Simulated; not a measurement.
# MgN2Be2, r2SCAN: a self-consistent calculation at fixed positions

Program: an electronic-structure code (development build), plane waves with its own PAW datasets. The cell is strained, with displaced atoms. It was generated, and needn't be a real material.

## Input

Lengths are in Å, energies in eV and positions fractional. Keys for the starting density, mixing and convergence are left out.

```yaml
crystal:
  lattice:
    - [1.475912, 2.519976, -0.045107]
    - [-1.475318, 2.519633, -0.032409]
    - [-0.021861, -0.077051, 4.969043]
  atoms:
    - { symbol: Mg, position: [0.027303, 0.003428, 0.011011] }
    - { symbol: "N", position: [0.352869, 0.339729, 0.277043] }
    - { symbol: "N", position: [0.656292, 0.660489, 0.720689] }
    - { symbol: Be, position: [0.347421, 0.321989, 0.640783] }
    - { symbol: Be, position: [0.664575, 0.630893, 0.35663] }
kpoints:
  mp_grid: { grid: [7, 7, 4], shift: [0.0, 0.0, 0.0] }
magnetization:
  spin_polarized: false
scf:
  occupations: { method: fermi_dirac, width: 0.1385 }
  lower_state_search: "off"
hamiltonian:
  pseudopotentials: { kind: paw }
  xc: r2scan
basis:
  ecutwfc: 500
```

## Result

- Free energy: -2888.3377 eV per cell, -577.6675 eV per atom (its zero depends on the PAW datasets)
- Energy extrapolated to zero smearing: -2888.3377 eV per cell
- Valence electrons: 24
- k-points at the start of the run: 99
- Spin: not polarised

Electrons near each atom are the smooth valence density's integral over a sphere (radii in Å: Mg 1.40, N 1.02, Be 1.31). The spheres may overlap, only waves up to 11 Å⁻¹ are summed, and the values aren't ionic charges.

| Atom | Electrons |
|---|---|
| Mg 1 | 9.83 |
| N 2 | 5.25 |
| N 3 | 5.21 |
| Be 4 | 3.75 |
| Be 5 | 3.89 |

Long-wave Fourier components of the smooth valence density, as the integral over the cell of the density times exp(-iG·r), in electrons:

| h k l | d, Å | Re | Im |
|---|---|---|---|
| 0 0 1 | 4.967 | 5.36 | -0.60 |
| 1 0 0 | 2.546 | 2.53 | -1.03 |
| 0 1 0 | 2.546 | 2.90 | -0.20 |
| 1 1 0 | 2.519 | 3.91 | -1.21 |
| 0 0 2 | 2.484 | 0.68 | -0.99 |
| 1 0 -1 | 2.288 | 10.9 | -0.82 |
| 1 1 -1 | 2.275 | 2.11 | -0.56 |
| 0 1 -1 | 2.273 | 11.0 | 0.21 |
| 0 1 1 | 2.259 | 2.74 | -0.51 |
| 1 0 1 | 2.245 | 2.80 | -1.40 |
| 1 1 1 | 2.219 | 10.7 | -1.74 |
| 1 0 -2 | 1.799 | 6.34 | -0.19 |
| 1 1 -2 | 1.796 | 7.57 | -0.43 |
| 0 1 -2 | 1.785 | 6.06 | 0.66 |

This state isn't known to be the ground state.
